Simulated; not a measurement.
# F6I2Sn4Cd2Ge2Li4S8, a composed functional: a self-consistent calculation at fixed positions

Program: an electronic-structure code (development build), plane waves with its own PAW datasets. The cell is a stack of two films. It was generated, and needn't be a real material.

## Input

Lengths are in Å, energies in eV and positions fractional. Keys for the starting density, mixing and convergence are left out.

```yaml
crystal:
  lattice:
    - [6.632346, -0.11493, -0.114955]
    - [-0.145766, 8.441206, 0.156547]
    - [-0.188085, 0.201951, 11.016562]
  atoms:
    - { symbol: F, position: [0.431365, 0.508791, 0.374261] }
    - { symbol: F, position: [0.668814, 0.001985, 0.206138] }
    - { symbol: F, position: [0.437115, 0.084567, 0.376648] }
    - { symbol: F, position: [0.697445, 0.563767, 0.201821] }
    - { symbol: I, position: [0.104298, 0.797654, 0.303683] }
    - { symbol: I, position: [0.057608, 0.285538, 0.28243] }
    - { symbol: F, position: [0.588439, 0.811695, 0.406716] }
    - { symbol: F, position: [0.542364, 0.298246, 0.17774] }
    - { symbol: Sn, position: [0.892745, 0.615812, 0.010704] }
    - { symbol: Sn, position: [0.392405, 0.104988, 0.139099] }
    - { symbol: Sn, position: [0.92737, 0.993392, 0.018397] }
    - { symbol: Sn, position: [0.417861, 0.484933, 0.141649] }
    - { symbol: Cd, position: [0.203079, 0.644852, 0.904186] }
    - { symbol: Cd, position: [0.713759, 0.138866, 0.530011] }
    - { symbol: Ge, position: [0.201905, 0.128814, 0.872558] }
    - { symbol: Ge, position: [0.713107, 0.622093, 0.527983] }
    - { symbol: Li, position: [0.693987, 0.388072, 0.808183] }
    - { symbol: Li, position: [0.218022, 0.376318, 0.614576] }
    - { symbol: Li, position: [0.701595, 0.879088, 0.794626] }
    - { symbol: Li, position: [0.206489, 0.891687, 0.610532] }
    - { symbol: S, position: [0.609998, 0.623832, 0.899286] }
    - { symbol: S, position: [0.101257, 0.131787, 0.503628] }
    - { symbol: S, position: [0.101308, 0.350209, 0.791767] }
    - { symbol: S, position: [0.57643, 0.407834, 0.604061] }
    - { symbol: S, position: [0.082684, 0.906771, 0.78761] }
    - { symbol: S, position: [0.572611, 0.865329, 0.610507] }
    - { symbol: S, position: [0.556516, 0.126827, 0.854497] }
    - { symbol: S, position: [0.048239, 0.626407, 0.536254] }
kpoints:
  mp_grid: { grid: [3, 2, 2], shift: [0.5, 0.0, 0.5] }
magnetization:
  spin_polarized: false
scf:
  occupations: { method: fermi_dirac }
  lower_state_search: "off"
hamiltonian:
  pseudopotentials: { kind: paw }
  xc: { exchange: b88, correlation: pbe }
basis:
  ecutwfc: 420
```

## Result

- Free energy: -77327.9194 eV per cell, -2761.7114 eV per atom (its zero depends on the PAW datasets)
- Energy extrapolated to zero smearing: -77327.7452 eV per cell
- Valence electrons: 260
- k-points at the start of the run: 6
- Spin: not polarised

Electrons near each atom are the smooth valence density's integral over a sphere (radii in Å: F 0.96, I 1.40, Sn 1.40, Cd 1.40, Ge 1.40, Li 1.40, S 1.32). The spheres may overlap, only waves up to 11 Å⁻¹ are summed, and the values aren't ionic charges.

| Atom | Electrons |
|---|---|
| F 1 | 6.60 |
| F 2 | 6.63 |
| F 3 | 6.60 |
| F 4 | 6.67 |
| I 5 | 14.94 |
| I 6 | 14.98 |
| F 7 | 6.56 |
| F 8 | 6.88 |
| Sn 9 | 12.43 |
| Sn 10 | 12.25 |
| Sn 11 | 12.04 |
| Sn 12 | 12.51 |
| Cd 13 | 18.79 |
| Cd 14 | 18.56 |
| Ge 15 | 13.24 |
| Ge 16 | 12.93 |
| Li 17 | 2.89 |
| Li 18 | 3.05 |
| Li 19 | 3.06 |
| Li 20 | 3.00 |
| S 21 | 5.49 |
| S 22 | 5.13 |
| S 23 | 5.40 |
| S 24 | 5.41 |
| S 25 | 5.41 |
| S 26 | 5.27 |
| S 27 | 5.25 |
| S 28 | 5.24 |

Long-wave Fourier components of the smooth valence density, as its integral over the cell times exp(-iG·r), in electrons:

| h k l | d, Å | Re | Im |
|---|---|---|---|
| 0 0 1 | 11.006 | 7.08 | -24.4 |
| 0 1 0 | 8.433 | 2.47 | -1.44 |
| 0 1 1 | 6.814 | -15.9 | 8.63 |
| 1 0 0 | 6.627 | -2.35 | -3.15 |
| 0 1 -1 | 6.581 | 1.17 | 4.31 |
| 1 0 -1 | 5.763 | 16.7 | -42.1 |
| 1 0 1 | 5.595 | 16.5 | -16.5 |
| 0 0 2 | 5.503 | 14.6 | 13.2 |
| 1 -1 0 | 5.298 | 11.5 | -13.5 |
| 1 1 0 | 5.127 | 0.14 | 16.5 |
| 1 -1 -1 | 4.868 | 17.1 | -6.89 |
| 0 1 2 | 4.686 | -18.2 | 21.3 |
| 1 -1 1 | 4.684 | 6.04 | -22.7 |
| 1 1 -1 | 4.655 | -4.59 | 10.8 |

This state isn't known to be the ground state.
